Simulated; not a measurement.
# SnO4, PBE: a self-consistent calculation at fixed positions

Program: an electronic-structure code (development build), plane waves with its own PAW datasets. The system is an isolated atom, molecule or cluster in a periodic box.

## Input

Lengths are in Å, energies in eV and positions fractional. Keys for the starting density, mixing and convergence are left out.

```yaml
crystal:
  lattice:
    - [11.53459, 0.0, 0.0]
    - [0.0, 11.45786, 0.0]
    - [0.0, 0.0, 11.371923]
  atoms:
    - { symbol: Sn, position: [0.512075529, 0.495696114, 0.467196624] }
    - { symbol: O, position: [0.616854322, 0.385711505, 0.455339369] }
    - { symbol: O, position: [0.499774762, 0.534882312, 0.611373705] }
    - { symbol: O, position: [0.383145678, 0.436878528, 0.417066084] }
    - { symbol: O, position: [0.548859547, 0.614288495, 0.388626295] }
kpoints:
  mp_grid: { grid: [1, 1, 1], shift: [0.0, 0.0, 0.0] }
magnetization:
  spin_polarized: false
scf:
  occupations: { method: fermi_dirac }
  lower_state_search: "off"
hamiltonian:
  pseudopotentials: { kind: paw }
  xc: pbe
basis:
  ecutwfc: 420
```

## Result

- Free energy: -8274.9007 eV per cell, -1654.9801 eV per atom (its zero depends on the PAW datasets)
- Energy extrapolated to zero smearing: -8274.5549 eV per cell
- Valence electrons: 38
- k-points at the start of the run: 1
- Spin: not polarised

Electrons near each atom are the smooth valence density's integral over a sphere (radii in Å: Sn 1.40, O 0.95). The spheres may overlap, only waves up to 11 Å⁻¹ are summed, and the values aren't ionic charges.

| Atom | Electrons |
|---|---|
| Sn 1 | 14.97 |
| O 2 | 5.52 |
| O 3 | 5.58 |
| O 4 | 5.55 |
| O 5 | 5.61 |

Long-wave Fourier components of the smooth valence density, as its integral over the cell times exp(-iG·r), in electrons:

| h k l | d, Å | Re | Im |
|---|---|---|---|
| 1 0 0 | 11.535 | -33.4 | 2.78 |
| 0 1 0 | 11.458 | -33.2 | -1.36 |
| 0 0 1 | 11.372 | -32.6 | -7.27 |
| 1 1 0 | 8.129 | 29.3 | -1.68 |
| 1 -1 0 | 8.129 | 29.5 | -1.47 |
| 1 0 1 | 8.098 | 29.1 | 3.05 |
| 1 0 -1 | 8.098 | 28.2 | -8.31 |
| 0 1 1 | 8.071 | 28.0 | 7.64 |
| 0 1 -1 | 8.071 | 29.2 | -3.48 |
| 1 1 1 | 6.613 | -25.5 | -2.63 |
| 1 1 -1 | 6.613 | -25.7 | 4.33 |
| 1 -1 1 | 6.613 | -25.2 | -2.77 |
| 1 -1 -1 | 6.613 | -24.8 | 7.32 |
| 2 0 0 | 5.767 | 22.5 | -4.94 |

This state isn't known to be the ground state.
